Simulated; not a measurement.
# Fe2Ni3RuS8, a composed functional: a self-consistent calculation at fixed positions

Program: an electronic-structure code (development build), plane waves with its own PAW datasets. The cell is a crystal's, with a point defect. It was generated, and needn't be a real material.

## Input

Lengths are in Å, energies in eV and positions fractional. Keys for the starting density, mixing and convergence are left out.

```yaml
crystal:
  lattice:
    - [-0.061957, 5.017536, 4.884468]
    - [4.715856, 0.106448, 4.716064]
    - [4.866909, 5.000185, -0.044605]
  atoms:
    - { symbol: Fe, position: [0.118761, 0.134912, 0.116589] }
    - { symbol: Fe, position: [0.870943, 0.876161, 0.868839] }
    - { symbol: Ni, position: [0.484112, 0.525734, 0.499996] }
    - { symbol: Ni, position: [0.989182, 0.503222, 0.489263] }
    - { symbol: Ni, position: [0.49024, 0.514759, 0.99983] }
    - { symbol: Ru, position: [0.48644, 0.004208, 0.508144] }
    - { symbol: S, position: [0.256088, 0.264358, 0.244496] }
    - { symbol: S, position: [0.260519, 0.753006, 0.748695] }
    - { symbol: S, position: [0.267257, 0.292541, 0.693967] }
    - { symbol: S, position: [0.758144, 0.276532, 0.740193] }
    - { symbol: S, position: [0.738464, 0.257393, 0.265541] }
    - { symbol: S, position: [0.739334, 0.731215, 0.747101] }
    - { symbol: S, position: [0.256713, 0.705014, 0.277372] }
    - { symbol: S, position: [0.737179, 0.739808, 0.288125] }
kpoints:
  mp_grid: { grid: [3, 4, 3], shift: [0.0, 0.0, 0.5] }
magnetization:
  spin_polarized: false
scf:
  occupations: { method: cold, width: 0.0257 }
  lower_state_search: "off"
hamiltonian:
  pseudopotentials: { kind: paw }
  xc:
    exchange: { pbe: { weight: 1.0, kappa: 0.854, mu: 0.1743 } }
    correlation: lda
basis:
  ecutwfc: 420
```

## Result

- Free energy: -39719.6738 eV per cell, -2837.1196 eV per atom (its zero depends on the PAW datasets)
- Energy extrapolated to zero smearing: -39719.6739 eV per cell
- Valence electrons: 150
- k-points at the start of the run: 19
- Spin: not polarised

Electrons near each atom are the smooth valence density's integral over a sphere (radii in Å: Fe 1.40, Ni 1.38, Ru 1.40, S 1.32). The spheres may overlap, only waves up to 11 Å⁻¹ are summed, and the values aren't ionic charges.

| Atom | Electrons |
|---|---|
| Fe 1 | 15.75 |
| Fe 2 | 15.84 |
| Ni 3 | 18.00 |
| Ni 4 | 18.01 |
| Ni 5 | 17.81 |
| Ru 6 | 15.42 |
| S 7 | 5.45 |
| S 8 | 5.52 |
| S 9 | 5.53 |
| S 10 | 5.44 |
| S 11 | 5.42 |
| S 12 | 5.48 |
| S 13 | 5.44 |
| S 14 | 5.51 |

Long-wave Fourier components of the smooth valence density, as its integral over the cell times exp(-iG·r), in electrons:

| h k l | d, Å | Re | Im |
|---|---|---|---|
| 1 0 0 | 5.714 | -11.6 | -2.01 |
| 0 0 1 | 5.688 | -13.9 | 0.46 |
| 1 1 1 | 5.613 | 12.2 | 1.63 |
| 0 1 0 | 5.453 | -20.2 | 3.44 |
| 1 0 1 | 4.954 | -2.58 | -0.56 |
| 0 1 1 | 4.818 | 2.23 | 0.61 |
| 1 1 0 | 4.818 | 2.67 | -2.44 |
| 2 1 1 | 3.499 | -21.3 | 0.93 |
| 1 1 2 | 3.487 | -21.0 | -3.74 |
| 1 0 -1 | 3.485 | 21.3 | 1.84 |
| 1 -1 0 | 3.421 | 27.6 | 6.10 |
| 0 1 -1 | 3.410 | 28.7 | -4.26 |
| 1 2 1 | 3.333 | -28.3 | -1.00 |
| 2 1 2 | 2.997 | -46.4 | -5.97 |

This state isn't known to be the ground state.
